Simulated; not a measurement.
# Ca4Cd2As4, PBE: a self-consistent calculation at fixed positions

Program: an electronic-structure code (development build), plane waves with its own PAW datasets. The cell is a slab in vacuum. It was generated, and needn't be a real material.

## Input

Lengths are in Å, energies in eV and positions fractional. Keys for the starting density, mixing and convergence are left out.

```yaml
crystal:
  lattice:
    - [7.030334, 0.0, 0.0]
    - [-0.054292, -8.483697, 0.0]
    - [0.0, 0.0, 22.20206366]
  atoms:
    - { symbol: Ca, position: [0.416879, 0.449504, 0.42620111] }
    - { symbol: Ca, position: [0.943239, 0.671925, 0.5055126] }
    - { symbol: Ca, position: [0.718321, 0.145946, 0.45580957] }
    - { symbol: Ca, position: [0.234546, 0.97256, 0.48409664] }
    - { symbol: Cd, position: [0.613482, 0.909441, 0.57379889] }
    - { symbol: Cd, position: [0.058657, 0.316197, 0.54296654] }
    - { symbol: As, position: [0.948049, 0.986864, 0.5694857] }
    - { symbol: As, position: [0.446738, 0.218826, 0.54968005] }
    - { symbol: As, position: [0.01025, 0.400854, 0.44595069] }
    - { symbol: As, position: [0.470884, 0.685748, 0.50364164] }
kpoints:
  mp_grid: { grid: [3, 2, 1], shift: [0.0, 0.0, 0.0] }
magnetization:
  spin_polarized: false
scf:
  occupations: { method: fermi_dirac }
hamiltonian:
  pseudopotentials: { kind: paw }
  xc: pbe
basis:
  ecutwfc: 420
```

## Result

- Free energy: -43201.9424 eV per cell, -4320.1942 eV per atom (its zero depends on the PAW datasets)
- Energy extrapolated to zero smearing: -43201.8930 eV per cell
- Valence electrons: 140
- k-points at the start of the run: 4
- Spin: not polarised

Electrons near each atom are the smooth valence density's integral over a sphere (radii in Å: Ca 1.40, Cd 1.40, As 1.40). The spheres may overlap, only waves up to 11 Å⁻¹ are summed, and the values aren't ionic charges.

| Atom | Electrons |
|---|---|
| Ca 1 | 8.45 |
| Ca 2 | 8.42 |
| Ca 3 | 8.42 |
| Ca 4 | 8.49 |
| Cd 5 | 18.79 |
| Cd 6 | 18.83 |
| As 7 | 14.05 |
| As 8 | 13.88 |
| As 9 | 14.24 |
| As 10 | 13.99 |

Long-wave Fourier components of the smooth valence density, as the integral over the cell of the density times exp(-iG·r), in electrons:

| h k l | d, Å | Re | Im |
|---|---|---|---|
| 0 0 1 | 22.202 | -131 | 12.9 |
| 0 0 2 | 11.101 | 107 | -23.1 |
| 0 1 0 | 8.484 | 9.58 | -15.6 |
| 0 1 1 | 7.925 | -10.4 | 31.2 |
| 0 1 -1 | 7.925 | -5.50 | -2.59 |
| 0 0 3 | 7.401 | -74.2 | 28.7 |
| 1 0 0 | 7.030 | 3.22 | 0.39 |
| 0 1 2 | 6.741 | 7.22 | -40.1 |
| 0 1 -2 | 6.741 | -0.23 | 18.8 |
| 1 0 1 | 6.702 | -8.19 | -0.61 |
| 1 0 -1 | 6.702 | 1.38 | 1.83 |
| 1 0 2 | 5.939 | 11.8 | -1.01 |
| 1 0 -2 | 5.939 | -4.12 | -5.53 |
| 0 1 3 | 5.577 | -0.73 | 39.6 |

This state isn't known to be the ground state.
